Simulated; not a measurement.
# Li2Ge2Cu4Ga4Dy2, r2SCAN: a self-consistent calculation at fixed positions

Program: an electronic-structure code (development build), plane waves with its own PAW datasets. The cell is a stack of two films. It was generated, and needn't be a real material.

## Input

Lengths are in Å, energies in eV and positions fractional. Keys for the starting density, mixing and convergence are left out.

```yaml
crystal:
  lattice:
    - [4.407217, 0.012794, 0.065318]
    - [2.214688, 3.473443, 0.11496]
    - [0.239455, 0.348392, 16.057589]
  atoms:
    - { symbol: Li, position: [0.87369, 0.303107, 0.194369] }
    - { symbol: Li, position: [0.208208, 0.637878, 0.410199] }
    - { symbol: Ge, position: [0.223923, 0.613374, 0.080109] }
    - { symbol: Ge, position: [0.525749, 0.968589, 0.305175] }
    - { symbol: Cu, position: [0.565239, 0.93435, 0.137759] }
    - { symbol: Cu, position: [0.860487, 0.309291, 0.353738] }
    - { symbol: Cu, position: [0.873701, 0.301503, 0.02319] }
    - { symbol: Cu, position: [0.211528, 0.615416, 0.251846] }
    - { symbol: Ga, position: [0.908191, 0.936507, 0.656794] }
    - { symbol: Ga, position: [0.892183, 0.94952, 0.927191] }
    - { symbol: Ga, position: [0.233625, 0.302307, 0.661765] }
    - { symbol: Ga, position: [0.229418, 0.273195, 0.931808] }
    - { symbol: Dy, position: [0.593697, 0.579945, 0.521524] }
    - { symbol: Dy, position: [0.563859, 0.60236, 0.798982] }
kpoints:
  mp_grid: { grid: [5, 5, 2], shift: [0.0, 0.5, 0.0] }
magnetization:
  spin_polarized: false
scf:
  occupations: { method: fermi_dirac }
  lower_state_search: "off"
hamiltonian:
  pseudopotentials: { kind: paw }
  xc: r2scan
basis:
  ecutwfc: 500
```

## Result

- Free energy: -71930.0550 eV per cell, -5137.8611 eV per atom (its zero depends on the PAW datasets)
- Energy extrapolated to zero smearing: -71929.6756 eV per cell
- Valence electrons: 202
- k-points at the start of the run: 26
- Spin: not polarised

Electrons near each atom are the smooth valence density's integral over a sphere (radii in Å: Li 1.40, Ge 1.40, Cu 1.40, Ga 1.40, Dy 1.40). The spheres may overlap, only waves up to 11 Å⁻¹ are summed, and the values aren't ionic charges.

| Atom | Electrons |
|---|---|
| Li 1 | 3.02 |
| Li 2 | 2.96 |
| Ge 3 | 13.02 |
| Ge 4 | 13.07 |
| Cu 5 | 18.50 |
| Cu 6 | 18.60 |
| Cu 7 | 19.07 |
| Cu 8 | 18.56 |
| Ga 9 | 12.32 |
| Ga 10 | 12.56 |
| Ga 11 | 12.36 |
| Ga 12 | 12.57 |
| Dy 13 | 17.77 |
| Dy 14 | 17.79 |

Long-wave Fourier components of the smooth valence density, as its integral over the cell times exp(-iG·r), in electrons:

| h k l | d, Å | Re | Im |
|---|---|---|---|
| 0 0 1 | 16.040 | 20.9 | -20.9 |
| 0 0 2 | 8.020 | -4.58 | -4.80 |
| 0 0 3 | 5.346 | 26.3 | 9.06 |
| 0 0 4 | 4.010 | -3.42 | -15.6 |
| 1 1 0 | 3.726 | 8.41 | -11.2 |
| 1 0 0 | 3.709 | -2.72 | 10.3 |
| 1 1 1 | 3.670 | -1.69 | 16.9 |
| 1 0 1 | 3.614 | 7.81 | -4.04 |
| 1 0 -1 | 3.613 | 14.6 | -9.86 |
| 1 1 -1 | 3.591 | -11.3 | 5.24 |
| 0 1 0 | 3.464 | -16.9 | -1.36 |
| 1 1 2 | 3.445 | 30.6 | -4.85 |
| 0 1 1 | 3.418 | 14.9 | -8.10 |
| 1 0 2 | 3.367 | 4.09 | 21.5 |

This state isn't known to be the ground state.
